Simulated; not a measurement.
# HoTe, r2SCAN with spin-orbit coupling: a self-consistent calculation at fixed positions

Program: an electronic-structure code (development build), plane waves with its own PAW datasets. The cell matches entry 4031650 of the Crystallography Open Database, at 0.981 times its volume per atom.

## Input

Lengths are in Å, energies in eV and positions fractional. Keys for the starting density, mixing and convergence are left out.

```yaml
crystal:
  lattice:
    - [0.0, 3.017058, 3.017058]
    - [3.017058, 0.0, 3.017058]
    - [3.017058, 3.017058, 0.0]
  atoms:
    - { symbol: Ho, position: [0.0, 0.0, 0.0], spin: 4, spin_axis: [-0.91179, -0.09473, -0.39957] }
    - { symbol: Te, position: [0.5, 0.5, 0.5] }
kpoints:
  mp_grid: { grid: [5, 5, 5], shift: [0.0, 0.0, 0.0] }
magnetization:
  noncollinear: true
  spin_orbit: true
scf:
  occupations: { method: fermi_dirac }
hamiltonian:
  pseudopotentials: { kind: paw_fr }
  xc: r2scan
basis:
  ecutwfc: 500
```

## Result

- Free energy: -18297.6468 eV per cell, -9148.8234 eV per atom (its zero depends on the PAW datasets)
- Energy extrapolated to zero smearing: -18297.6067 eV per cell
- Valence electrons: 37
- k-points at the start of the run: 63
- Spin: spinor wavefunctions
- Total spin moment of the cell: about (-3.1, -0.3, -1.4) μB

Electrons near each atom are the smooth valence density's integral over a sphere (radii in Å: Ho 1.40, Te 1.40). The spheres may overlap, only waves up to 11 Å⁻¹ are summed, and the values aren't ionic charges. The spin moments are the program's own, under a smooth weight round each atom that overlaps its neighbours', so an atom can show some of a neighbour's spin and they needn't add up to the total.

| Atom | Electrons | Spin moment (x, y, z), μB |
|---|---|---|
| Ho 1 | 18.96 | -2.98, -0.31, -1.31 |
| Te 2 | 14.39 | 0.01, 0.00, 0.01 |

Long-wave Fourier components of the smooth valence density, as its integral over the cell times exp(-iG·r), in electrons:

| h k l | d, Å | Re | Im |
|---|---|---|---|
| 0 1 0 | 3.484 | 4.20 | 0.00 |
| 1 0 0 | 3.484 | 4.20 | 0.00 |
| 0 0 1 | 3.484 | 4.20 | 0.00 |
| 1 1 1 | 3.484 | 4.20 | 0.00 |
| 0 1 1 | 3.017 | 23.1 | 0.00 |
| 1 0 1 | 3.017 | 23.1 | 0.00 |
| 1 1 0 | 3.017 | 23.1 | 0.00 |
| 1 -1 0 | 2.133 | 16.6 | 0.00 |
| 0 1 -1 | 2.133 | 16.6 | 0.00 |
| 1 0 -1 | 2.133 | 16.6 | 0.00 |
| 1 2 1 | 2.133 | 16.6 | 0.00 |
| 2 1 1 | 2.133 | 16.6 | 0.00 |
| 1 1 2 | 2.133 | 16.6 | 0.00 |
| 0 2 1 | 1.819 | 3.19 | 0.00 |

A later search on this cell and these settings reached a lower state, so the state above isn't the ground state. An open f shell has many self-consistent states, and a run often ends in a higher one.
